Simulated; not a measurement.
# ThGe, r2SCAN: a self-consistent calculation at fixed positions

Program: an electronic-structure code (development build), plane waves with its own PAW datasets. The cell is a known structure type with other elements put in, then strained and with its atoms displaced. It was generated, and needn't be a real material.

## Input

Lengths are in Å, energies in eV and positions fractional. Keys for the starting density, mixing and convergence are left out.

```yaml
crystal:
  lattice:
    - [0.115309, 2.975805, 2.969371]
    - [3.135448, -0.000282, 3.084962]
    - [2.994402, 2.950349, 0.140764]
  atoms:
    - { symbol: Th, position: [0.955069, 0.057382, 0.034756] }
    - { symbol: Ge, position: [0.512079, 0.494842, 0.477572] }
kpoints:
  mp_grid: { grid: [5, 5, 5], shift: [0.5, 0.0, 0.5] }
magnetization:
  spin_polarized: false
scf:
  occupations: { method: fermi_dirac }
  lower_state_search: "off"
hamiltonian:
  pseudopotentials: { kind: paw }
  xc: r2scan
basis:
  ecutwfc: 500
```

## Result

- Free energy: -17548.7611 eV per cell, -8774.3806 eV per atom (its zero depends on the PAW datasets)
- Energy extrapolated to zero smearing: -17548.7547 eV per cell
- Valence electrons: 26
- k-points at the start of the run: 63
- Spin: not polarised

Electrons near each atom are the smooth valence density's integral over a sphere (radii in Å: Th 1.40, Ge 1.40). The spheres may overlap, only waves up to 11 Å⁻¹ are summed, and the values aren't ionic charges.

| Atom | Electrons |
|---|---|
| Th 1 | 8.56 |
| Ge 2 | 13.39 |

Long-wave Fourier components of the smooth valence density, as its integral over the cell times exp(-iG·r), in electrons:

| h k l | d, Å | Re | Im |
|---|---|---|---|
| 1 1 1 | 3.532 | -5.81 | -2.55 |
| 0 1 0 | 3.532 | -5.96 | -2.16 |
| 1 0 0 | 3.355 | -5.91 | 2.11 |
| 0 0 1 | 3.316 | -5.78 | -2.46 |
| 0 1 1 | 2.999 | 12.7 | -0.29 |
| 1 0 1 | 2.963 | 13.3 | 0.86 |
| 1 1 0 | 2.949 | 13.3 | -0.69 |
| 1 2 1 | 2.199 | 8.97 | 0.04 |
| 1 -1 0 | 2.118 | 8.60 | 0.01 |
| 2 1 1 | 2.100 | 8.85 | 0.14 |
| 1 1 2 | 2.098 | 8.43 | 1.12 |
| 0 1 -1 | 2.081 | 8.70 | -0.99 |
| 1 0 -1 | 2.018 | 8.05 | -1.04 |
| 0 2 1 | 1.851 | -6.16 | -1.96 |

This state isn't known to be the ground state.
